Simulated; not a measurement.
# Bi3I4S4, PBEsol with spin-orbit coupling: a self-consistent calculation at fixed positions

Program: an electronic-structure code (development build), plane waves with its own PAW datasets. The cell is a crystal's, with a point defect. It was generated, and needn't be a real material.

## Input

Lengths are in Å, energies in eV and positions fractional. Keys for the starting density, mixing and convergence are left out.

```yaml
crystal:
  lattice:
    - [8.339682, -0.026919, -0.028669]
    - [-0.032296, 10.188144, 0.009751]
    - [-0.01403, 0.003977, 4.073041]
  atoms:
    - { symbol: Bi, position: [0.890323, 0.856303, 0.715172] }
    - { symbol: Bi, position: [0.627918, 0.353862, 0.256522] }
    - { symbol: Bi, position: [0.354919, 0.622298, 0.774825] }
    - { symbol: I, position: [0.469745, 0.84328, 0.322338] }
    - { symbol: I, position: [0.519262, 0.214739, 0.810429] }
    - { symbol: I, position: [0.970356, 0.679142, 0.239521] }
    - { symbol: I, position: [0.996818, 0.29754, 0.693756] }
    - { symbol: S, position: [0.824437, 0.034079, 0.202163] }
    - { symbol: S, position: [0.181727, 0.985011, 0.733098] }
    - { symbol: S, position: [0.329538, 0.478116, 0.202206] }
    - { symbol: S, position: [0.636745, 0.53318, 0.68471] }
kpoints:
  mp_grid: { grid: [2, 2, 5], shift: [0.0, 0.0, 0.5] }
magnetization:
  noncollinear: true
  spin_orbit: true
scf:
  occupations: { method: methfessel_paxton, width: 0.0329 }
hamiltonian:
  pseudopotentials: { kind: paw_fr }
  xc: pbesol
basis:
  ecutwfc: 420
```

## Result

- Free energy: -70125.2209 eV per cell, -6375.0201 eV per atom (its zero depends on the PAW datasets)
- Energy extrapolated to zero smearing: -70125.2208 eV per cell
- Valence electrons: 137
- k-points at the start of the run: 12
- Spin: spinor wavefunctions, with every site's spin moment under 0.01 μB

Electrons near each atom are the smooth valence density's integral over a sphere (radii in Å: Bi 1.40, I 1.40, S 1.32). The spheres may overlap, only waves up to 11 Å⁻¹ are summed, and the values aren't ionic charges.

| Atom | Electrons |
|---|---|
| Bi 1 | 12.80 |
| Bi 2 | 12.97 |
| Bi 3 | 12.95 |
| I 4 | 14.99 |
| I 5 | 15.28 |
| I 6 | 15.16 |
| I 7 | 14.93 |
| S 8 | 5.03 |
| S 9 | 4.88 |
| S 10 | 5.41 |
| S 11 | 5.31 |

Long-wave Fourier components of the smooth valence density, as its integral over the cell times exp(-iG·r), in electrons:

| h k l | d, Å | Re | Im |
|---|---|---|---|
| 0 1 0 | 10.188 | -9.04 | 6.11 |
| 1 0 0 | 8.339 | -8.42 | 9.03 |
| 1 -1 0 | 6.473 | -4.89 | -5.05 |
| 1 1 0 | 6.433 | 14.6 | 14.3 |
| 0 2 0 | 5.094 | -26.3 | 13.1 |
| 1 -2 0 | 4.359 | 9.79 | -5.62 |
| 1 2 0 | 4.335 | -16.6 | -8.23 |
| 2 0 0 | 4.170 | 39.9 | 16.1 |
| 0 0 1 | 4.073 | -5.05 | 9.33 |
| 2 -1 0 | 3.868 | 31.5 | 8.52 |
| 2 1 0 | 3.850 | -28.5 | 2.49 |
| 0 1 1 | 3.784 | 15.3 | -1.60 |
| 0 1 -1 | 3.780 | -19.6 | -8.52 |
| 1 0 -1 | 3.670 | -11.6 | -8.19 |

A later search on this cell and these settings reached a state 5.4 meV per atom lower, so the state above isn't the ground state.
